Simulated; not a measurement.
# La2F2O2, PBE: a self-consistent calculation at fixed positions

Program: an electronic-structure code (development build), plane waves with its own PAW datasets. The cell is strained, with displaced atoms. It was generated, and needn't be a real material.

## Input

Lengths are in Å, energies in eV and positions fractional. Keys for the starting density, mixing and convergence are left out.

```yaml
crystal:
  lattice:
    - [4.083369, 0.014452, -0.015528]
    - [0.014452, 4.093763, 0.016507]
    - [-0.022161, 0.023558, 5.888776]
  atoms:
    - { symbol: La, position: [0.450694, 0.957105, 0.768274] }
    - { symbol: La, position: [0.058084, 0.546233, 0.252314] }
    - { symbol: F, position: [0.949318, 0.002106, 0.481629] }
    - { symbol: F, position: [0.587494, 0.535606, 0.509705] }
    - { symbol: O, position: [0.035081, 0.048463, 0.009609] }
    - { symbol: O, position: [0.492384, 0.469185, 0.996568] }
kpoints:
  mp_grid: { grid: [5, 5, 3], shift: [0.5, 0.5, 0.5] }
magnetization:
  spin_polarized: false
scf:
  occupations: { method: fermi_dirac }
  lower_state_search: "off"
hamiltonian:
  pseudopotentials: { kind: paw }
  xc: pbe
basis:
  ecutwfc: 420
```

## Result

- Free energy: -15262.6189 eV per cell, -2543.7698 eV per atom (its zero depends on the PAW datasets)
- Energy extrapolated to zero smearing: -15262.6189 eV per cell
- Valence electrons: 48
- k-points at the start of the run: 38
- Spin: not polarised

Electrons near each atom are the smooth valence density's integral over a sphere (radii in Å: La 1.40, F 0.96, O 0.95). The spheres may overlap, only waves up to 11 Å⁻¹ are summed, and the values aren't ionic charges.

| Atom | Electrons |
|---|---|
| La 1 | 8.27 |
| La 2 | 8.22 |
| F 3 | 6.73 |
| F 4 | 6.74 |
| O 5 | 5.65 |
| O 6 | 5.64 |

Long-wave Fourier components of the smooth valence density, as its integral over the cell times exp(-iG·r), in electrons:

| h k l | d, Å | Re | Im |
|---|---|---|---|
| 0 0 1 | 5.888 | -0.76 | -0.64 |
| 0 1 0 | 4.094 | 0.06 | 2.05 |
| 1 0 0 | 4.083 | 0.36 | -0.20 |
| 0 1 1 | 3.374 | 0.29 | 4.45 |
| 1 0 -1 | 3.368 | -0.94 | 4.15 |
| 0 1 -1 | 3.349 | 0.38 | -11.3 |
| 1 0 1 | 3.344 | -1.55 | -16.7 |
| 0 0 2 | 2.944 | 12.0 | 1.26 |
| 1 1 0 | 2.901 | 11.1 | -3.12 |
| 1 -1 0 | 2.881 | 11.6 | -0.12 |
| 1 1 1 | 2.603 | 2.79 | 0.14 |
| 1 1 -1 | 2.602 | -5.06 | 1.33 |
| 1 -1 -1 | 2.599 | -2.41 | 0.11 |
| 1 -1 1 | 2.576 | -1.02 | -0.69 |

This state isn't known to be the ground state.
